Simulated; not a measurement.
# Cd4Pd4, PBE: a self-consistent calculation at fixed positions

Program: an electronic-structure code (development build), plane waves with its own PAW datasets. The cell is a crystal's, with a point defect. It was generated, and needn't be a real material.

## Input

Lengths are in Å, energies in eV and positions fractional. Keys for the starting density, mixing and convergence are left out.

```yaml
crystal:
  lattice:
    - [3.066384, 2.921822, -3.536277]
    - [-3.037353, 3.069263, 3.683423]
    - [3.013278, 0.102751, 3.577672]
  atoms:
    - { symbol: Cd, position: [0.994088, 0.999384, 0.994013] }
    - { symbol: Cd, position: [0.496165, 0.518824, 0.992152] }
    - { symbol: Cd, position: [0.748845, 0.249737, 0.537457] }
    - { symbol: Pd, position: [0.272002, 0.768339, 0.528559] }
    - { symbol: Pd, position: [0.239697, 0.240432, 0.520576] }
    - { symbol: Cd, position: [0.785017, 0.771483, 0.493477] }
    - { symbol: Pd, position: [0.510096, 0.014143, 0.006999] }
    - { symbol: Pd, position: [0.994563, 0.496086, 0.013442] }
kpoints:
  mp_grid: { grid: [4, 4, 4], shift: [0.0, 0.5, 0.0] }
magnetization:
  spin_polarized: false
scf:
  occupations: { method: fermi_dirac }
  lower_state_search: "off"
hamiltonian:
  pseudopotentials: { kind: paw }
  xc: pbe
basis:
  ecutwfc: 420
```

## Result

- Free energy: -60910.7524 eV per cell, -7613.8440 eV per atom (its zero depends on the PAW datasets)
- Energy extrapolated to zero smearing: -60910.7032 eV per cell
- Valence electrons: 152
- k-points at the start of the run: 32
- Spin: not polarised

Electrons near each atom are the smooth valence density's integral over a sphere (radii in Å: Cd 1.40, Pd 1.40). The spheres may overlap, only waves up to 11 Å⁻¹ are summed, and the values aren't ionic charges.

| Atom | Electrons |
|---|---|
| Cd 1 | 19.03 |
| Cd 2 | 18.93 |
| Cd 3 | 19.00 |
| Pd 4 | 17.35 |
| Pd 5 | 17.37 |
| Cd 6 | 18.99 |
| Pd 7 | 17.38 |
| Pd 8 | 17.32 |

Long-wave Fourier components of the smooth valence density, as its integral over the cell times exp(-iG·r), in electrons:

| h k l | d, Å | Re | Im |
|---|---|---|---|
| 0 1 0 | 5.092 | 5.09 | 0.11 |
| 1 0 0 | 4.981 | 2.50 | 5.00 |
| 1 -1 0 | 4.659 | 3.23 | 1.31 |
| 0 0 1 | 4.608 | 0.73 | 7.30 |
| 0 1 1 | 3.651 | -0.95 | 0.89 |
| 1 -1 -1 | 3.590 | 3.17 | 4.92 |
| 1 0 -1 | 3.483 | -3.41 | -0.62 |
| 1 0 1 | 3.291 | -1.00 | -2.78 |
| 0 1 -1 | 3.223 | -7.08 | -0.39 |
| 1 -1 1 | 3.032 | 2.84 | 1.24 |
| 1 1 0 | 2.993 | 4.22 | 0.77 |
| 1 -2 0 | 2.784 | 0.80 | -7.99 |
| 2 -1 0 | 2.730 | 6.55 | -2.82 |
| 1 -2 -1 | 2.583 | 0.90 | 0.19 |

This state isn't known to be the ground state.
